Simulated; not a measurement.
# BaMg2Li2Si2, a composed functional: a self-consistent calculation at fixed positions

Program: an electronic-structure code (development build), plane waves with its own PAW datasets. The cell matches entry 8101152 of the Crystallography Open Database, at 0.986 times its volume per atom.

## Input

Lengths are in Å, energies in eV and positions fractional. Keys for the starting density, mixing and convergence are left out.

```yaml
crystal:
  lattice:
    - [2.27799036, 1.3151936, 8.64223167]
    - [-2.27799036, 1.3151936, 8.64223167]
    - [0.0, -2.63039716, 8.64223167]
  atoms:
    - { symbol: Ba, position: [0.0, 0.0, 0.0] }
    - { symbol: Mg, position: [0.86439, 0.86439, 0.86439] }
    - { symbol: Mg, position: [0.13561, 0.13561, 0.13561] }
    - { symbol: Li, position: [0.42941, 0.42941, 0.42941] }
    - { symbol: Li, position: [0.57059, 0.57059, 0.57059] }
    - { symbol: Si, position: [0.7579, 0.7579, 0.7579] }
    - { symbol: Si, position: [0.2421, 0.2421, 0.2421] }
kpoints:
  mp_grid: { grid: [5, 5, 5], shift: [0.5, 0.5, 0.5] }
magnetization:
  spin_polarized: false
scf:
  occupations: { method: fermi_dirac }
  lower_state_search: "off"
hamiltonian:
  pseudopotentials: { kind: paw }
  xc: { exchange: slater, correlation: pbe }
basis:
  ecutwfc: 420
```

## Result

- Free energy: -11083.4015 eV per cell, -1583.3431 eV per atom (its zero depends on the PAW datasets)
- Energy extrapolated to zero smearing: -11083.3738 eV per cell
- Valence electrons: 44
- k-points at the start of the run: 19
- Spin: not polarised

Electrons near each atom are the smooth valence density's integral over a sphere (radii in Å: Ba 1.40, Mg 1.40, Li 1.40, Si 1.40). The spheres may overlap, only waves up to 11 Å⁻¹ are summed, and the values aren't ionic charges.

| Atom | Electrons |
|---|---|
| Ba 1 | 7.33 |
| Mg 2 | 8.98 |
| Mg 3 | 8.98 |
| Li 4 | 2.83 |
| Li 5 | 2.83 |
| Si 6 | 3.12 |
| Si 7 | 3.12 |

Long-wave Fourier components of the smooth valence density, as its integral over the cell times exp(-iG·r), in electrons:

| h k l | d, Å | Re | Im |
|---|---|---|---|
| 1 1 1 | 8.642 | -9.51 | 0.00 |
| 2 2 2 | 4.321 | 3.60 | 0.00 |
| 1 0 0 | 3.901 | 11.8 | 0.00 |
| 0 0 1 | 3.901 | 11.8 | 0.00 |
| 0 1 0 | 3.901 | 11.8 | 0.00 |
| 1 0 1 | 3.775 | 1.76 | 0.00 |
| 0 1 1 | 3.775 | 1.76 | 0.00 |
| 1 1 0 | 3.775 | 1.76 | 0.00 |
| 2 1 1 | 3.370 | -8.15 | 0.00 |
| 1 1 2 | 3.370 | -8.15 | 0.00 |
| 1 2 1 | 3.370 | -8.15 | 0.00 |
| 2 1 2 | 3.140 | 0.25 | 0.00 |
| 1 2 2 | 3.140 | 0.25 | 0.00 |
| 2 2 1 | 3.140 | 0.25 | 0.00 |

This state isn't known to be the ground state.
